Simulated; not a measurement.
# PbSe2, PBE: a self-consistent calculation at fixed positions

Program: an electronic-structure code (development build), plane waves with its own PAW datasets. The cell is a crystal's, with a point defect. It was generated, and needn't be a real material.

## Input

Lengths are in Å, energies in eV and positions fractional. Keys for the starting density, mixing and convergence are left out.

```yaml
crystal:
  lattice:
    - [-3.070682, 6.081425, 3.079882]
    - [3.281867, 0.041409, 3.208249]
    - [3.24541, 3.089144, 0.077866]
  atoms:
    - { symbol: Pb, position: [0.949778, 0.098614, 0.029022] }
    - { symbol: Se, position: [0.233779, 0.845067, 0.501556] }
    - { symbol: Se, position: [0.713351, 0.193756, 0.567448] }
kpoints:
  mp_grid: { grid: [3, 5, 5], shift: [0.5, 0.0, 0.5] }
magnetization:
  spin_polarized: false
scf:
  occupations: { method: fermi_dirac }
  lower_state_search: "off"
hamiltonian:
  pseudopotentials: { kind: paw }
  xc: pbe
basis:
  ecutwfc: 420
```

## Result

- Free energy: -22843.7454 eV per cell, -7614.5818 eV per atom (its zero depends on the PAW datasets)
- Energy extrapolated to zero smearing: -22843.6687 eV per cell
- Valence electrons: 46
- k-points at the start of the run: 38
- Spin: not polarised

Electrons near each atom are the smooth valence density's integral over a sphere (radii in Å: Pb 1.40, Se 1.40). The spheres may overlap, only waves up to 11 Å⁻¹ are summed, and the values aren't ionic charges.

| Atom | Electrons |
|---|---|
| Pb 1 | 11.79 |
| Se 2 | 14.62 |
| Se 3 | 14.74 |

Long-wave Fourier components of the smooth valence density, as its integral over the cell times exp(-iG·r), in electrons:

| h k l | d, Å | Re | Im |
|---|---|---|---|
| 1 0 0 | 7.085 | 9.62 | 3.42 |
| 0 1 1 | 3.917 | 0.17 | -4.39 |
| 0 1 0 | 3.813 | 18.6 | -6.63 |
| 1 0 1 | 3.711 | 5.32 | 1.33 |
| 1 1 1 | 3.701 | -14.9 | -0.23 |
| 1 -1 0 | 3.636 | -15.9 | 0.83 |
| 0 0 1 | 3.584 | -14.4 | 3.49 |
| 2 0 0 | 3.542 | -15.4 | -2.64 |
| 1 -1 -1 | 3.208 | 22.8 | 17.8 |
| 1 1 0 | 3.135 | 26.5 | -1.50 |
| 2 0 1 | 3.054 | 28.5 | 5.79 |
| 2 1 1 | 2.879 | 15.1 | -1.29 |
| 2 -1 0 | 2.859 | -4.28 | 3.51 |
| 1 0 -1 | 2.852 | 11.3 | 5.40 |

This state isn't known to be the ground state.
